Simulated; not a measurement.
# Se4Pb2, a composed functional: a self-consistent calculation at fixed positions

Program: an electronic-structure code (development build), plane waves with its own PAW datasets. The cell is a known structure type with other elements put in, at an estimated volume. It was generated, and needn't be a real material.

## Input

Lengths are in Å, energies in eV and positions fractional. Keys for the starting density, mixing and convergence are left out.

```yaml
crystal:
  lattice:
    - [4.186954, 0.0, 0.0]
    - [0.0, 4.186954, 0.0]
    - [0.0, 0.0, 8.554838]
  atoms:
    - { symbol: Se, position: [0.0, 0.0, 0.0] }
    - { symbol: Se, position: [0.5, 0.5, 0.0] }
    - { symbol: Se, position: [0.5, 0.0, 0.63] }
    - { symbol: Se, position: [0.0, 0.5, 0.37] }
    - { symbol: Pb, position: [0.5, 0.0, 0.27] }
    - { symbol: Pb, position: [0.0, 0.5, 0.73] }
kpoints:
  mp_grid: { grid: [4, 4, 2], shift: [0.0, 0.0, 0.5] }
magnetization:
  spin_polarized: false
scf:
  occupations: { method: fermi_dirac }
  lower_state_search: "off"
hamiltonian:
  pseudopotentials: { kind: paw }
  xc: { exchange: { rpbe: 0.33, slater: 0.67 }, correlation: pbe }
basis:
  ecutwfc: 420
```

## Result

- Free energy: -44838.1862 eV per cell, -7473.0310 eV per atom (its zero depends on the PAW datasets)
- Energy extrapolated to zero smearing: -44838.0975 eV per cell
- Valence electrons: 92
- k-points at the start of the run: 6
- Spin: not polarised

Electrons near each atom are the smooth valence density's integral over a sphere (radii in Å: Se 1.40, Pb 1.40). The spheres may overlap, only waves up to 11 Å⁻¹ are summed, and the values aren't ionic charges.

| Atom | Electrons |
|---|---|
| Se 1 | 14.73 |
| Se 2 | 14.73 |
| Se 3 | 14.80 |
| Se 4 | 14.80 |
| Pb 5 | 11.90 |
| Pb 6 | 11.90 |

Long-wave Fourier components of the smooth valence density, as the integral over the cell of the density times exp(-iG·r), in electrons:

| h k l | d, Å | Re | Im |
|---|---|---|---|
| 0 0 1 | 8.555 | 6.24 | 0.00 |
| 0 0 2 | 4.277 | 5.02 | 0.00 |
| 0 1 2 | 2.992 | 0.00 | -17.9 |
| 0 1 -2 | 2.992 | 0.00 | 17.9 |
| 1 0 2 | 2.992 | 0.00 | 17.9 |
| 1 0 -2 | 2.992 | 0.00 | -17.9 |
| 1 1 0 | 2.961 | -14.6 | 0.00 |
| 1 -1 0 | 2.961 | -14.6 | 0.00 |
| 0 0 3 | 2.852 | 41.9 | 0.00 |
| 1 1 1 | 2.798 | 36.5 | 0.00 |
| 1 1 -1 | 2.798 | 36.5 | 0.00 |
| 1 -1 1 | 2.798 | 36.5 | 0.00 |
| 1 -1 -1 | 2.798 | 36.5 | 0.00 |
| 1 1 2 | 2.434 | 31.0 | 0.00 |

This state isn't known to be the ground state.
